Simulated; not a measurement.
# ZrBr2, PBE: a self-consistent calculation at fixed positions

Program: an electronic-structure code (development build), plane waves with its own PAW datasets. The cell is a known structure type with other elements put in, then strained and with its atoms displaced. It was generated, and needn't be a real material.

## Input

Lengths are in Å, energies in eV and positions fractional. Keys for the starting density, mixing and convergence are left out.

```yaml
crystal:
  lattice:
    - [3.980322, 0.131227, -0.140981]
    - [-1.876515, 3.393647, 0.100415]
    - [-0.298493, -2.25158, 6.143154]
  atoms:
    - { symbol: Zr, position: [0.051275, 0.081242, 0.048977] }
    - { symbol: Br, position: [0.29373, 0.490652, 0.769256] }
    - { symbol: Br, position: [0.718745, 0.518929, 0.244987] }
kpoints:
  mp_grid: { grid: [5, 6, 3], shift: [0.0, 0.0, 0.5] }
magnetization:
  spin_polarized: false
scf:
  occupations: { method: cold, width: 0.0648 }
  lower_state_search: "off"
hamiltonian:
  pseudopotentials: { kind: paw }
  xc: pbe
basis:
  ecutwfc: 420
```

## Result

- Free energy: -9752.3187 eV per cell, -3250.7729 eV per atom (its zero depends on the PAW datasets)
- Energy extrapolated to zero smearing: -9752.3186 eV per cell
- Valence electrons: 26
- k-points at the start of the run: 46
- Spin: not polarised

Electrons near each atom are the smooth valence density's integral over a sphere (radii in Å: Zr 1.40, Br 1.40). The spheres may overlap, only waves up to 11 Å⁻¹ are summed, and the values aren't ionic charges.

| Atom | Electrons |
|---|---|
| Zr 1 | 10.14 |
| Br 2 | 6.13 |
| Br 3 | 6.33 |

Long-wave Fourier components of the smooth valence density, as its integral over the cell times exp(-iG·r), in electrons:

| h k l | d, Å | Re | Im |
|---|---|---|---|
| 0 0 1 | 6.150 | 10.2 | -2.98 |
| 1 0 0 | 3.445 | 4.81 | -2.17 |
| 0 1 -1 | 3.381 | 5.40 | -1.35 |
| 1 0 -1 | 3.369 | -0.10 | -0.16 |
| 1 -1 0 | 3.333 | 8.64 | 1.25 |
| 0 1 0 | 3.257 | -0.94 | -3.01 |
| 0 0 2 | 3.075 | -0.87 | -3.08 |
| 1 -1 1 | 3.075 | 0.62 | -0.43 |
| 1 -1 -1 | 2.804 | 9.61 | 2.79 |
| 1 0 1 | 2.739 | 8.70 | -3.54 |
| 0 1 -2 | 2.737 | 9.81 | 0.83 |
| 1 0 -2 | 2.627 | 5.19 | 1.46 |
| 0 1 1 | 2.548 | 3.27 | -3.52 |
| 1 -1 2 | 2.395 | 2.45 | -1.65 |

This state isn't known to be the ground state.
